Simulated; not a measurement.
# TmN, PBE: a self-consistent calculation at fixed positions

Program: an electronic-structure code (development build), plane waves with its own PAW datasets. The cell matches entry 9008751 of the Crystallography Open Database, at 1.046 times its volume per atom.

## Input

Lengths are in Å, energies in eV and positions fractional. Keys for the starting density, mixing and convergence are left out.

```yaml
crystal:
  lattice:
    - [0.0, 2.440631, 2.440631]
    - [2.440631, 0.0, 2.440631]
    - [2.440631, 2.440631, 0.0]
  atoms:
    - { symbol: Tm, position: [0.0, 0.0, 0.0] }
    - { symbol: "N", position: [0.5, 0.5, 0.5] }
kpoints:
  mp_grid: { grid: [6, 6, 6], shift: [0.0, 0.0, 0.0] }
magnetization:
  spin_polarized: false
scf:
  occupations: { method: fermi_dirac }
  lower_state_search: "off"
hamiltonian:
  pseudopotentials: { kind: paw }
  xc: pbe
basis:
  ecutwfc: 420
```

## Result

- Free energy: -13297.8923 eV per cell, -6648.9462 eV per atom (its zero depends on the PAW datasets)
- Energy extrapolated to zero smearing: -13297.7277 eV per cell
- Valence electrons: 28
- k-points at the start of the run: 16
- Spin: not polarised

Electrons near each atom are the smooth valence density's integral over a sphere (radii in Å: Tm 1.40, N 1.02). The spheres may overlap, only waves up to 11 Å⁻¹ are summed, and the values aren't ionic charges.

| Atom | Electrons |
|---|---|
| Tm 1 | 20.95 |
| N 2 | 4.74 |

Long-wave Fourier components of the smooth valence density, as its integral over the cell times exp(-iG·r), in electrons:

| h k l | d, Å | Re | Im |
|---|---|---|---|
| 0 0 1 | 2.818 | 11.9 | 0.00 |
| 0 1 0 | 2.818 | 11.9 | 0.00 |
| 1 0 0 | 2.818 | 11.9 | 0.00 |
| 1 1 1 | 2.818 | 11.9 | 0.00 |
| 0 1 1 | 2.441 | 16.5 | 0.00 |
| 1 0 1 | 2.441 | 16.5 | 0.00 |
| 1 1 0 | 2.441 | 16.5 | 0.00 |
| 0 1 -1 | 1.726 | 11.2 | 0.00 |
| 1 0 -1 | 1.726 | 11.2 | 0.00 |
| 1 1 2 | 1.726 | 11.2 | 0.00 |
| 1 2 1 | 1.726 | 11.2 | 0.00 |
| 1 -1 0 | 1.726 | 11.2 | 0.00 |
| 2 1 1 | 1.726 | 11.2 | 0.00 |
| 0 1 2 | 1.472 | 6.95 | 0.00 |

This state isn't known to be the ground state.
